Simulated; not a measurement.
# CeHg2, PBE: a self-consistent calculation at fixed positions

Program: an electronic-structure code (development build), plane waves with its own PAW datasets. The cell is a known structure type with other elements put in, then strained and with its atoms displaced. It was generated, and needn't be a real material.

## Input

Lengths are in Å, energies in eV and positions fractional. Keys for the starting density, mixing and convergence are left out.

```yaml
crystal:
  lattice:
    - [0.109497, 3.581331, 3.47537]
    - [3.427404, 0.062391, 3.522475]
    - [3.486409, 3.687442, 0.003386]
  atoms:
    - { symbol: Ce, position: [0.994656, 0.001105, 0.002891] }
    - { symbol: Hg, position: [0.258487, 0.245544, 0.257288] }
    - { symbol: Hg, position: [0.747353, 0.7591, 0.732035] }
kpoints:
  mp_grid: { grid: [5, 5, 5], shift: [0.0, 0.5, 0.0] }
magnetization:
  spin_polarized: true
scf:
  occupations: { method: fermi_dirac }
hamiltonian:
  pseudopotentials: { kind: paw }
  xc: pbe
basis:
  ecutwfc: 420
```

## Result

- Free energy: -34202.5845 eV per cell, -11400.8615 eV per atom (its zero depends on the PAW datasets)
- Energy extrapolated to zero smearing: -34202.4598 eV per cell
- Valence electrons: 52
- k-points at the start of the run: 63
- Spin: collinear
- Total spin moment of the cell: about 1.0 μB

Electrons near each atom are the smooth valence density's integral over a sphere (radii in Å: Ce 1.40, Hg 1.40). The spheres may overlap, only waves up to 11 Å⁻¹ are summed, and the values aren't ionic charges. The spin moments are the program's own, from other spheres that don't overlap.

| Atom | Electrons | Spin moment, μB |
|---|---|---|
| Ce 1 | 9.42 | 0.82 |
| Hg 2 | 18.68 | 0.01 |
| Hg 3 | 18.68 | 0.01 |

Long-wave Fourier components of the smooth valence density, as its integral over the cell times exp(-iG·r), in electrons:

| h k l | d, Å | Re | Im |
|---|---|---|---|
| 1 1 1 | 4.107 | 9.05 | 0.06 |
| 0 0 1 | 4.099 | 4.40 | -0.21 |
| 0 1 0 | 4.010 | 7.96 | -0.06 |
| 1 0 0 | 3.938 | 5.45 | 0.24 |
| 1 0 1 | 3.600 | -22.3 | -0.34 |
| 1 1 0 | 3.497 | -22.2 | 1.08 |
| 0 1 1 | 3.399 | -21.9 | -0.67 |
| 1 1 2 | 2.533 | 24.2 | 0.68 |
| 0 1 -1 | 2.525 | 24.2 | -0.97 |
| 2 1 1 | 2.492 | 23.9 | -0.23 |
| 1 2 1 | 2.456 | 23.5 | -0.28 |
| 1 0 -1 | 2.419 | 23.0 | -0.89 |
| 1 -1 0 | 2.414 | 22.9 | 0.04 |
| 1 0 2 | 2.188 | 5.56 | 0.16 |

This state isn't known to be the ground state. An open f shell has many self-consistent states, and a run often ends in a higher one.
